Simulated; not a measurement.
# InTl6Zn, a composed functional: a self-consistent calculation at fixed positions

Program: an electronic-structure code (development build), plane waves with its own PAW datasets. The cell is a known structure type with other elements put in, at an estimated volume, with no exact symmetry. It was generated, and needn't be a real material.

## Input

Lengths are in Å, energies in eV and positions fractional. Keys for the starting density, mixing and convergence are left out.

```yaml
crystal:
  lattice:
    - [3.29789981, 5.6653314, 0.02127037]
    - [-3.34008869, 5.68968895, 0.00973467]
    - [0.02450565, -3.76879691, 5.93724223]
  atoms:
    - { symbol: In, position: [0.500959, 0.504816, 0.499177] }
    - { symbol: Tl, position: [0.229214, 0.633709, 0.766363] }
    - { symbol: Tl, position: [0.909615, 0.223551, 0.75236] }
    - { symbol: Tl, position: [0.606496, 0.906499, 0.752601] }
    - { symbol: Tl, position: [0.760279, 0.375292, 0.235505] }
    - { symbol: Tl, position: [0.094578, 0.774105, 0.234627] }
    - { symbol: Tl, position: [0.373738, 0.106214, 0.236498] }
    - { symbol: Zn, position: [0.001889, 0.019781, 0.010255] }
kpoints:
  mp_grid: { grid: [4, 4, 3], shift: [0.0, 0.0, 0.5] }
magnetization:
  spin_polarized: false
scf:
  occupations: { method: fermi_dirac, width: 0.0796 }
  lower_state_search: "off"
hamiltonian:
  pseudopotentials: { kind: paw }
  xc:
    exchange: { pbe: { weight: 1.0, kappa: 0.633, mu: 0.2229 } }
    correlation: lda
basis:
  ecutwfc: 420
```

## Result

- Free energy: -78224.1450 eV per cell, -9778.0181 eV per atom (its zero depends on the PAW datasets)
- Energy extrapolated to zero smearing: -78224.0997 eV per cell
- Valence electrons: 103
- k-points at the start of the run: 26
- Spin: not polarised

Electrons near each atom are the smooth valence density's integral over a sphere (radii in Å: In 1.40, Tl 1.40, Zn 1.40). The spheres may overlap, only waves up to 11 Å⁻¹ are summed, and the values aren't ionic charges.

| Atom | Electrons |
|---|---|
| In 1 | 11.86 |
| Tl 2 | 11.40 |
| Tl 3 | 11.42 |
| Tl 4 | 11.39 |
| Tl 5 | 11.44 |
| Tl 6 | 11.41 |
| Tl 7 | 11.43 |
| Zn 8 | 12.08 |

Long-wave Fourier components of the smooth valence density, as its integral over the cell times exp(-iG·r), in electrons:

| h k l | d, Å | Re | Im |
|---|---|---|---|
| 0 0 1 | 5.947 | 4.09 | -0.67 |
| 0 1 0 | 5.472 | 5.60 | -1.24 |
| 1 0 0 | 5.449 | 3.83 | -1.19 |
| 1 1 -1 | 5.402 | 3.36 | 0.54 |
| 0 1 -1 | 4.833 | 26.5 | -1.54 |
| 1 1 0 | 4.802 | 27.1 | -2.21 |
| 1 0 -1 | 4.798 | 25.3 | -0.61 |
| 1 0 1 | 3.526 | 14.5 | -1.59 |
| 0 1 1 | 3.524 | 12.2 | -0.69 |
| 1 1 -2 | 3.498 | 13.8 | -0.29 |
| 1 -1 0 | 3.319 | -4.41 | 0.27 |
| 1 2 -1 | 3.299 | -5.90 | -1.37 |
| 2 1 -1 | 3.277 | -4.11 | -1.82 |
| 0 1 -2 | 3.032 | -1.81 | 1.56 |

This state isn't known to be the ground state.
